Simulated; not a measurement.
# Au2Sr2Sb2, r2SCAN: a self-consistent calculation at fixed positions

Program: an electronic-structure code (development build), plane waves with its own PAW datasets. The cell matches entry 1510286 of the Crystallography Open Database, at 0.998 times its volume per atom.

## Input

Lengths are in Å, energies in eV and positions fractional. Keys for the starting density, mixing and convergence are left out.

```yaml
crystal:
  lattice:
    - [2.334684, 4.04379, 0.0]
    - [-2.334684, 4.04379, 0.0]
    - [0.0, 0.0, 8.691101]
  atoms:
    - { symbol: Au, position: [0.0, 0.0, 0.0] }
    - { symbol: Au, position: [0.0, 0.0, 0.5] }
    - { symbol: Sr, position: [0.3333, 0.3334, 0.25] }
    - { symbol: Sr, position: [0.6666, 0.6667, 0.75] }
    - { symbol: Sb, position: [0.3333, 0.3334, 0.75] }
    - { symbol: Sb, position: [0.6666, 0.6667, 0.25] }
kpoints:
  mp_grid: { grid: [5, 5, 2], shift: [0.0, 0.0, 0.0] }
magnetization:
  spin_polarized: false
scf:
  occupations: { method: gaussian, width: 0.2184 }
  lower_state_search: "off"
hamiltonian:
  pseudopotentials: { kind: paw }
  xc: r2scan
basis:
  ecutwfc: 500
```

## Result

- Free energy: -46433.3782 eV per cell, -7738.8964 eV per atom (its zero depends on the PAW datasets)
- Energy extrapolated to zero smearing: -46433.3403 eV per cell
- Valence electrons: 88
- k-points at the start of the run: 18
- Spin: not polarised

Electrons near each atom are the smooth valence density's integral over a sphere (radii in Å: Au 1.40, Sr 1.40, Sb 1.40). The spheres may overlap, only waves up to 11 Å⁻¹ are summed, and the values aren't ionic charges.

| Atom | Electrons |
|---|---|
| Au 1 | 17.70 |
| Au 2 | 17.70 |
| Sr 3 | 8.34 |
| Sr 4 | 8.34 |
| Sb 5 | 13.31 |
| Sb 6 | 13.31 |

Long-wave Fourier components of the smooth valence density, as its integral over the cell times exp(-iG·r), in electrons:

| h k l | d, Å | Re | Im |
|---|---|---|---|
| 0 0 2 | 4.346 | -6.11 | 0.00 |
| 0 1 0 | 4.044 | 11.8 | 0.01 |
| 1 0 0 | 4.044 | 11.8 | -0.01 |
| 1 1 0 | 4.044 | 11.9 | 0.00 |
| 0 1 1 | 3.666 | 8.08 | 0.00 |
| 0 1 -1 | 3.666 | -8.08 | 0.00 |
| 1 0 1 | 3.666 | 8.08 | 0.00 |
| 1 0 -1 | 3.666 | -8.08 | 0.00 |
| 1 1 1 | 3.666 | -8.08 | 0.00 |
| 1 1 -1 | 3.666 | 8.08 | 0.00 |
| 0 1 2 | 2.960 | 36.6 | 0.00 |
| 0 1 -2 | 2.960 | 36.6 | 0.00 |
| 1 0 2 | 2.960 | 36.6 | 0.00 |
| 1 0 -2 | 2.960 | 36.6 | 0.00 |

This state isn't known to be the ground state.
